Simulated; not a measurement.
# F6Pb2TeMg, a composed functional: a self-consistent calculation at fixed positions

Program: an electronic-structure code (development build), plane waves with its own PAW datasets. The cell is a known structure type with other elements put in, at an estimated volume. It was generated, and needn't be a real material.

## Input

Lengths are in Å, energies in eV and positions fractional. Keys for the starting density, mixing and convergence are left out.

```yaml
crystal:
  lattice:
    - [0.0, 4.147282, 4.147282]
    - [4.147282, 0.0, 4.147282]
    - [4.147282, 4.147282, 0.0]
  atoms:
    - { symbol: F, position: [0.7393, 0.2607, 0.2607] }
    - { symbol: F, position: [0.2607, 0.7393, 0.2607] }
    - { symbol: F, position: [0.2607, 0.7393, 0.7393] }
    - { symbol: F, position: [0.7393, 0.2607, 0.7393] }
    - { symbol: F, position: [0.2607, 0.2607, 0.7393] }
    - { symbol: F, position: [0.7393, 0.7393, 0.2607] }
    - { symbol: Pb, position: [0.25, 0.25, 0.25] }
    - { symbol: Pb, position: [0.75, 0.75, 0.75] }
    - { symbol: Te, position: [0.5, 0.5, 0.5] }
    - { symbol: Mg, position: [0.0, 0.0, 0.0] }
kpoints:
  mp_grid: { grid: [4, 4, 4], shift: [0.0, 0.0, 0.0] }
magnetization:
  spin_polarized: false
scf:
  occupations: { method: fermi_dirac }
  lower_state_search: "off"
hamiltonian:
  pseudopotentials: { kind: paw }
  xc: { exchange: { slater: 0.59, pbe: 0.41 }, correlation: lda }
basis:
  ecutwfc: 420
```

## Result

- Free energy: -37180.7692 eV per cell, -3718.0769 eV per atom (its zero depends on the PAW datasets)
- Energy extrapolated to zero smearing: -37180.6999 eV per cell
- Valence electrons: 96
- k-points at the start of the run: 8
- Spin: not polarised

Electrons near each atom are the smooth valence density's integral over a sphere (radii in Å: F 0.96, Pb 1.40, Te 1.40, Mg 1.40). The spheres may overlap, only waves up to 11 Å⁻¹ are summed, and the values aren't ionic charges.

| Atom | Electrons |
|---|---|
| F 1 | 6.77 |
| F 2 | 6.77 |
| F 3 | 6.77 |
| F 4 | 6.77 |
| F 5 | 6.77 |
| F 6 | 6.77 |
| Pb 7 | 11.96 |
| Pb 8 | 11.96 |
| Te 9 | 14.76 |
| Mg 10 | 9.07 |

Long-wave Fourier components of the smooth valence density, as its integral over the cell times exp(-iG·r), in electrons:

| h k l | d, Å | Re | Im |
|---|---|---|---|
| 0 0 1 | 4.789 | -6.55 | 0.00 |
| 0 1 0 | 4.789 | -6.55 | 0.00 |
| 1 0 0 | 4.789 | -6.55 | 0.00 |
| 1 1 1 | 4.789 | -6.55 | 0.00 |
| 0 1 1 | 4.147 | 12.3 | 0.00 |
| 1 0 1 | 4.147 | 12.3 | 0.00 |
| 1 1 0 | 4.147 | 12.3 | 0.00 |
| 0 1 -1 | 2.933 | 20.0 | 0.00 |
| 1 0 -1 | 2.933 | 20.0 | 0.00 |
| 1 1 2 | 2.933 | 20.0 | 0.00 |
| 1 2 1 | 2.933 | 20.0 | 0.00 |
| 1 -1 0 | 2.933 | 20.0 | 0.00 |
| 2 1 1 | 2.933 | 20.0 | 0.00 |
| 0 1 2 | 2.501 | -0.72 | 0.00 |

This state isn't known to be the ground state.
